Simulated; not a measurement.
# AlCr, PBE: a self-consistent calculation at fixed positions

Program: an electronic-structure code (development build), plane waves with its own PAW datasets. The cell is a known structure type with other elements put in, at an estimated volume. It was generated, and needn't be a real material.

## Input

Lengths are in Å, energies in eV and positions fractional. Keys for the starting density, mixing and convergence are left out.

```yaml
crystal:
  lattice:
    - [0.0, 2.532144, 2.532144]
    - [2.532144, 0.0, 2.532144]
    - [2.532144, 2.532144, 0.0]
  atoms:
    - { symbol: Al, position: [0.0, 0.0, 0.0] }
    - { symbol: Cr, position: [0.25, 0.25, 0.25] }
kpoints:
  mp_grid: { grid: [6, 6, 6], shift: [0.0, 0.0, 0.0] }
magnetization:
  spin_polarized: false
scf:
  occupations: { method: fermi_dirac, width: 0.0665 }
  lower_state_search: "off"
hamiltonian:
  pseudopotentials: { kind: paw }
  xc: pbe
basis:
  ecutwfc: 420
```

## Result

- Free energy: -3910.3328 eV per cell, -1955.1664 eV per atom (its zero depends on the PAW datasets)
- Energy extrapolated to zero smearing: -3910.3072 eV per cell
- Valence electrons: 17
- k-points at the start of the run: 16
- Spin: not polarised

Electrons near each atom are the smooth valence density's integral over a sphere (radii in Å: Al 1.40, Cr 1.40). The spheres may overlap, only waves up to 11 Å⁻¹ are summed, and the values aren't ionic charges.

| Atom | Electrons |
|---|---|
| Al 1 | 2.93 |
| Cr 2 | 13.69 |

Long-wave Fourier components of the smooth valence density, as its integral over the cell times exp(-iG·r), in electrons:

| h k l | d, Å | Re | Im |
|---|---|---|---|
| 0 0 1 | 2.924 | 0.46 | -9.22 |
| 0 1 0 | 2.924 | 0.46 | -9.22 |
| 1 0 0 | 2.924 | 0.46 | -9.22 |
| 1 1 1 | 2.924 | 0.46 | 9.22 |
| 0 1 1 | 2.532 | -8.10 | 0.00 |
| 1 0 1 | 2.532 | -8.10 | 0.00 |
| 1 1 0 | 2.532 | -8.10 | 0.00 |
| 0 1 -1 | 1.790 | 5.73 | 0.00 |
| 1 0 -1 | 1.790 | 5.73 | 0.00 |
| 1 1 2 | 1.790 | 5.73 | 0.00 |
| 1 2 1 | 1.790 | 5.73 | 0.00 |
| 1 -1 0 | 1.790 | 5.73 | 0.00 |
| 2 1 1 | 1.790 | 5.73 | 0.00 |
| 0 1 2 | 1.527 | -0.18 | 4.64 |

This state isn't known to be the ground state.
